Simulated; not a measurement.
# Si8, r2SCAN: a self-consistent calculation at fixed positions

Program: an electronic-structure code (development build), plane waves with its own PAW datasets. The cell is strained, with displaced atoms. It was generated, and needn't be a real material.

## Input

Lengths are in Å, energies in eV and positions fractional. Keys for the starting density, mixing and convergence are left out.

```yaml
crystal:
  lattice:
    - [-2.659596, 0.061123, 2.822429]
    - [2.613833, -5.632779, 2.654421]
    - [2.454678, 5.595869, 2.739757]
  atoms:
    - { symbol: Si, position: [0.994429, 0.006547, 0.990347] }
    - { symbol: Si, position: [0.021352, 0.498576, 0.487709] }
    - { symbol: Si, position: [0.493013, 0.992956, 0.498143] }
    - { symbol: Si, position: [0.471435, 0.512751, 0.001568] }
    - { symbol: Si, position: [0.014306, 0.127116, 0.375912] }
    - { symbol: Si, position: [0.992566, 0.62012, 0.858212] }
    - { symbol: Si, position: [0.484323, 0.116484, 0.872626] }
    - { symbol: Si, position: [0.479293, 0.62043, 0.37465] }
kpoints:
  mp_grid: { grid: [5, 3, 3], shift: [0.5, 0.5, 0.5] }
magnetization:
  spin_polarized: false
scf:
  occupations: { method: gaussian, width: 0.0773 }
  lower_state_search: "off"
hamiltonian:
  pseudopotentials: { kind: paw }
  xc: r2scan
basis:
  ecutwfc: 500
```

## Result

- Free energy: -5111.7589 eV per cell, -638.9699 eV per atom (its zero depends on the PAW datasets)
- Energy extrapolated to zero smearing: -5111.7589 eV per cell
- Valence electrons: 32
- k-points at the start of the run: 23
- Spin: not polarised

Electrons near each atom are the smooth valence density's integral over a sphere (radii in Å: Si 1.40). The spheres may overlap, only waves up to 11 Å⁻¹ are summed, and the values aren't ionic charges.

| Atom | Electrons |
|---|---|
| Si 1 | 3.58 |
| Si 2 | 3.69 |
| Si 3 | 3.56 |
| Si 4 | 3.49 |
| Si 5 | 3.51 |
| Si 6 | 3.55 |
| Si 7 | 3.60 |
| Si 8 | 3.67 |

Long-wave Fourier components of the smooth valence density, as its integral over the cell times exp(-iG·r), in electrons:

| h k l | d, Å | Re | Im |
|---|---|---|---|
| 0 1 0 | 6.203 | -0.02 | 0.18 |
| 0 0 1 | 6.140 | -0.24 | 0.15 |
| 0 1 -1 | 5.612 | 0.39 | -0.36 |
| 1 0 0 | 3.869 | 0.03 | -1.12 |
| 0 1 1 | 3.694 | 0.04 | 0.21 |
| 1 0 1 | 3.379 | -0.25 | 0.32 |
| 0 2 -1 | 3.353 | -0.02 | -0.44 |
| 1 1 0 | 3.334 | -0.17 | 0.03 |
| 0 1 -2 | 3.323 | 0.15 | -0.09 |
| 1 -1 0 | 3.234 | -0.02 | 0.56 |
| 1 -1 1 | 3.234 | 5.67 | -4.98 |
| 1 0 -1 | 3.178 | 0.12 | 0.11 |
| 1 1 -1 | 3.140 | 4.76 | 4.87 |
| 0 2 0 | 3.101 | 5.02 | -4.96 |

This state isn't known to be the ground state.
